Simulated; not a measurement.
# Ho2Ga4, r2SCAN: a self-consistent calculation at fixed positions

Program: an electronic-structure code (development build), plane waves with its own PAW datasets. The cell matches entry 1522686 of the Crystallography Open Database, at 1.001 times its volume per atom.

## Input

Lengths are in Å, energies in eV and positions fractional. Keys for the starting density, mixing and convergence are left out.

```yaml
crystal:
  lattice:
    - [8.39195132, 0.0, 0.0]
    - [-2.09798783, 3.63382495, 0.0]
    - [0.0, 0.0, 4.03893914]
  atoms:
    - { symbol: Ho, position: [0.0, 0.0, 0.0], spin: 4.0 }
    - { symbol: Ho, position: [0.5, 0.0, 0.0], spin: 4.0 }
    - { symbol: Ga, position: [0.16665, 0.6667, 0.5], spin: 0.0 }
    - { symbol: Ga, position: [0.66665, 0.6667, 0.5], spin: 0.0 }
    - { symbol: Ga, position: [0.3333, 0.3333, 0.5], spin: 0.0 }
    - { symbol: Ga, position: [0.8333, 0.3333, 0.5], spin: 0.0 }
kpoints:
  mp_grid: { grid: [3, 5, 5], shift: [0.5, 0.0, 0.0] }
magnetization:
  spin_polarized: true
scf:
  occupations: { method: fermi_dirac }
hamiltonian:
  pseudopotentials: { kind: paw }
  xc: r2scan
basis:
  ecutwfc: 500
```

## Result

- Free energy: -37829.3991 eV per cell, -6304.8998 eV per atom (its zero depends on the PAW datasets)
- Energy extrapolated to zero smearing: -37829.3116 eV per cell
- Valence electrons: 94
- k-points at the start of the run: 38 (the crystal's symmetry wasn't imposed)
- Spin: collinear
- Total spin moment of the cell: about 7.8 μB

Electrons near each atom are the smooth valence density's integral over a sphere (radii in Å: Ho 1.40, Ga 1.40). The spheres may overlap, only waves up to 11 Å⁻¹ are summed, and the values aren't ionic charges. The spin moments are the program's own, from other spheres that don't overlap.

| Atom | Electrons | Spin moment, μB |
|---|---|---|
| Ho 1 | 18.82 | 3.86 |
| Ho 2 | 18.82 | 3.86 |
| Ga 3 | 12.35 | -0.01 |
| Ga 4 | 12.35 | -0.01 |
| Ga 5 | 12.35 | -0.01 |
| Ga 6 | 12.35 | -0.01 |

Long-wave Fourier components of the smooth valence density, as its integral over the cell times exp(-iG·r), in electrons:

| h k l | d, Å | Re | Im |
|---|---|---|---|
| 0 0 1 | 4.039 | -9.96 | 0.00 |
| 0 1 0 | 3.634 | 10.0 | 0.00 |
| 2 0 0 | 3.634 | 9.99 | -0.01 |
| 2 -1 0 | 3.634 | 9.98 | -0.01 |
| 0 1 1 | 2.701 | 42.0 | 0.00 |
| 0 1 -1 | 2.701 | 42.0 | 0.00 |
| 2 0 1 | 2.701 | 42.0 | 0.01 |
| 2 0 -1 | 2.701 | 42.0 | 0.01 |
| 2 -1 1 | 2.701 | 42.0 | 0.01 |
| 2 -1 -1 | 2.701 | 42.0 | 0.01 |
| 2 1 0 | 2.098 | 48.3 | 0.01 |
| 2 -2 0 | 2.098 | 48.2 | 0.01 |
| 4 -1 0 | 2.098 | 48.3 | 0.02 |
| 0 0 2 | 2.019 | 46.6 | 0.00 |

This state isn't known to be the ground state. An open f shell has many self-consistent states, and a run often ends in a higher one.
